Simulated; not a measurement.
# W2Rh6, RPBE with spin-orbit coupling: a self-consistent calculation at fixed positions

Program: an electronic-structure code (development build), plane waves with its own PAW datasets. The cell is a known structure type with other elements put in, then strained and with its atoms displaced. It was generated, and needn't be a real material.

## Input

Lengths are in Å, energies in eV and positions fractional. Keys for the starting density, mixing and convergence are left out.

```yaml
crystal:
  lattice:
    - [2.729602, 4.659617, -0.010928]
    - [-2.728352, 4.658895, -0.007128]
    - [-0.00303, -0.008311, 4.408728]
  atoms:
    - { symbol: W, position: [0.277674, 0.4109, 0.273304] }
    - { symbol: W, position: [0.606567, 0.729164, 0.817988] }
    - { symbol: Rh, position: [0.808175, 0.845012, 0.293616] }
    - { symbol: Rh, position: [0.173951, 0.653704, 0.747513] }
    - { symbol: Rh, position: [0.271999, 0.872315, 0.219335] }
    - { symbol: Rh, position: [0.19604, 0.194767, 0.767886] }
    - { symbol: Rh, position: [0.879635, 0.275773, 0.218423] }
    - { symbol: Rh, position: [0.721277, 0.161233, 0.74784] }
kpoints:
  mp_grid: { grid: [4, 4, 4], shift: [0.5, 0.0, 0.5] }
magnetization:
  noncollinear: true
  spin_orbit: true
scf:
  occupations: { method: gaussian, width: 0.2785 }
hamiltonian:
  pseudopotentials: { kind: paw_fr }
  xc: rpbe
basis:
  ecutwfc: 420
```

## Result

- Free energy: -59314.3626 eV per cell, -7414.2953 eV per atom (its zero depends on the PAW datasets)
- Energy extrapolated to zero smearing: -59314.2297 eV per cell
- Valence electrons: 130
- k-points at the start of the run: 32
- Spin: spinor wavefunctions, with every site's spin moment under 0.01 μB

Electrons near each atom are the smooth valence density's integral over a sphere (radii in Å: W 1.40, Rh 1.40). The spheres may overlap, only waves up to 11 Å⁻¹ are summed, and the values aren't ionic charges.

| Atom | Electrons |
|---|---|
| W 1 | 12.76 |
| W 2 | 12.63 |
| Rh 3 | 16.71 |
| Rh 4 | 16.89 |
| Rh 5 | 17.10 |
| Rh 6 | 16.86 |
| Rh 7 | 16.92 |
| Rh 8 | 16.58 |

Long-wave Fourier components of the smooth valence density, as the integral over the cell of the density times exp(-iG·r), in electrons:

| h k l | d, Å | Re | Im |
|---|---|---|---|
| 1 0 0 | 4.710 | 11.6 | -6.87 |
| 0 1 0 | 4.709 | 9.13 | -0.82 |
| 1 1 0 | 4.659 | 5.09 | 2.51 |
| 0 0 1 | 4.409 | 5.45 | 0.14 |
| 1 0 -1 | 3.224 | -6.01 | 6.35 |
| 0 1 -1 | 3.220 | -5.29 | 2.40 |
| 0 1 1 | 3.217 | 6.22 | -3.45 |
| 1 0 1 | 3.214 | 2.46 | -9.35 |
| 1 1 -1 | 3.208 | 8.05 | -8.44 |
| 1 1 1 | 3.196 | -4.25 | -13.5 |
| 1 -1 0 | 2.729 | -6.31 | 16.7 |
| 2 1 0 | 2.700 | -2.48 | 5.19 |
| 1 2 0 | 2.699 | -6.54 | -10.3 |
| 2 0 0 | 2.355 | -36.6 | -2.10 |

This state isn't known to be the ground state.
